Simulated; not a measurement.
# TmAl2Si2, PBE: a self-consistent calculation at fixed positions

Program: an electronic-structure code (development build), plane waves with its own PAW datasets. The cell is a known structure type with other elements put in, then strained and with its atoms displaced. It was generated, and needn't be a real material.

## Input

Lengths are in Å, energies in eV and positions fractional. Keys for the starting density, mixing and convergence are left out.

```yaml
crystal:
  lattice:
    - [2.079342, 3.589535, -0.005531]
    - [-2.082509, 3.591363, -0.004155]
    - [-0.002181, -0.008868, 6.5629]
  atoms:
    - { symbol: Tm, position: [0.02128, 0.992173, 0.991921] }
    - { symbol: Al, position: [0.341436, 0.335015, 0.660679] }
    - { symbol: Al, position: [0.656743, 0.669191, 0.381942] }
    - { symbol: Si, position: [0.341125, 0.332417, 0.254092] }
    - { symbol: Si, position: [0.673693, 0.694332, 0.731381] }
kpoints:
  mp_grid: { grid: [5, 5, 3], shift: [0.0, 0.5, 0.0] }
magnetization:
  spin_polarized: false
scf:
  occupations: { method: fermi_dirac }
  lower_state_search: "off"
hamiltonian:
  pseudopotentials: { kind: paw }
  xc: pbe
basis:
  ecutwfc: 420
```

## Result

- Free energy: -15259.4406 eV per cell, -3051.8881 eV per atom (its zero depends on the PAW datasets)
- Energy extrapolated to zero smearing: -15259.2507 eV per cell
- Valence electrons: 37
- k-points at the start of the run: 38
- Spin: not polarised

Electrons near each atom are the smooth valence density's integral over a sphere (radii in Å: Tm 1.40, Al 1.40, Si 1.40). The spheres may overlap, only waves up to 11 Å⁻¹ are summed, and the values aren't ionic charges.

| Atom | Electrons |
|---|---|
| Tm 1 | 20.94 |
| Al 2 | 2.28 |
| Al 3 | 2.25 |
| Si 4 | 3.45 |
| Si 5 | 3.70 |

Long-wave Fourier components of the smooth valence density, as its integral over the cell times exp(-iG·r), in electrons:

| h k l | d, Å | Re | Im |
|---|---|---|---|
| 0 0 1 | 6.563 | 17.7 | 1.39 |
| 0 1 0 | 3.602 | 14.9 | 1.03 |
| 1 0 0 | 3.599 | 14.4 | -2.22 |
| 1 1 0 | 3.590 | 14.4 | -1.21 |
| 0 0 2 | 3.281 | 13.4 | 1.50 |
| 0 1 -1 | 3.159 | 18.2 | -0.42 |
| 1 0 -1 | 3.159 | 17.9 | -3.27 |
| 0 1 1 | 3.157 | 15.0 | 1.51 |
| 1 1 -1 | 3.154 | 15.3 | -1.65 |
| 1 0 1 | 3.153 | 15.2 | -1.54 |
| 1 1 1 | 3.146 | 17.9 | -0.66 |
| 1 0 -2 | 2.427 | 13.8 | -3.21 |
| 0 1 -2 | 2.427 | 14.1 | -0.76 |
| 1 1 -2 | 2.425 | 14.0 | -2.77 |

This state isn't known to be the ground state.
